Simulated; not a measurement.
# RbF3V, r2SCAN with spin-orbit coupling: a self-consistent calculation at fixed positions

Program: an electronic-structure code (development build), plane waves with its own PAW datasets. The cell is strained, with displaced atoms. It was generated, and needn't be a real material.

## Input

Lengths are in Å, energies in eV and positions fractional. Keys for the starting density, mixing and convergence are left out.

```yaml
crystal:
  lattice:
    - [4.255948, 0.048984, 0.044258]
    - [0.048984, 4.274867, 0.003658]
    - [0.044258, 0.003658, 4.291136]
  atoms:
    - { symbol: Rb, position: [0.981177, 0.017124, 0.991328] }
    - { symbol: F, position: [0.456655, 0.498511, 0.991283] }
    - { symbol: F, position: [0.0167, 0.488705, 0.512682] }
    - { symbol: F, position: [0.505508, 0.983735, 0.484889] }
    - { symbol: V, position: [0.528806, 0.464615, 0.491382] }
kpoints:
  mp_grid: { grid: [4, 4, 4], shift: [0.5, 0.5, 0.5] }
magnetization:
  noncollinear: true
  spin_orbit: true
scf:
  occupations: { method: fermi_dirac }
hamiltonian:
  pseudopotentials: { kind: paw_fr }
  xc: r2scan
basis:
  ecutwfc: 500
```

## Result

- Free energy: -8623.2110 eV per cell, -1724.6422 eV per atom (its zero depends on the PAW datasets)
- Energy extrapolated to zero smearing: -8623.0742 eV per cell
- Valence electrons: 43
- k-points at the start of the run: 32
- Spin: spinor wavefunctions, with every site's spin moment under 0.01 μB

Electrons near each atom are the smooth valence density's integral over a sphere (radii in Å: Rb 1.40, F 0.96, V 1.40). The spheres may overlap, only waves up to 11 Å⁻¹ are summed, and the values aren't ionic charges.

| Atom | Electrons |
|---|---|
| Rb 1 | 7.47 |
| F 2 | 6.72 |
| F 3 | 6.73 |
| F 4 | 6.73 |
| V 5 | 12.00 |

Long-wave Fourier components of the smooth valence density, as its integral over the cell times exp(-iG·r), in electrons:

| h k l | d, Å | Re | Im |
|---|---|---|---|
| 0 0 1 | 4.290 | -10.4 | 0.03 |
| 0 1 0 | 4.274 | -10.3 | -2.72 |
| 1 0 0 | 4.254 | -10.1 | 0.36 |
| 1 0 1 | 3.053 | 7.37 | -0.78 |
| 1 1 0 | 3.050 | 6.92 | 1.76 |
| 0 1 1 | 3.030 | 6.85 | 0.59 |
| 0 1 -1 | 3.026 | 6.81 | 1.78 |
| 1 0 -1 | 2.990 | 6.78 | -3.45 |
| 1 -1 0 | 2.981 | 6.09 | 0.80 |
| 1 1 1 | 2.505 | 10.3 | 1.37 |
| 1 1 -1 | 2.468 | 10.3 | 1.15 |
| 1 -1 1 | 2.464 | 10.4 | 3.43 |
| 1 -1 -1 | 2.433 | 10.8 | 3.11 |
| 0 0 2 | 2.145 | 21.2 | 1.52 |

A later search on this cell and these settings reached a state 504 meV per atom lower, so the state above isn't the ground state.
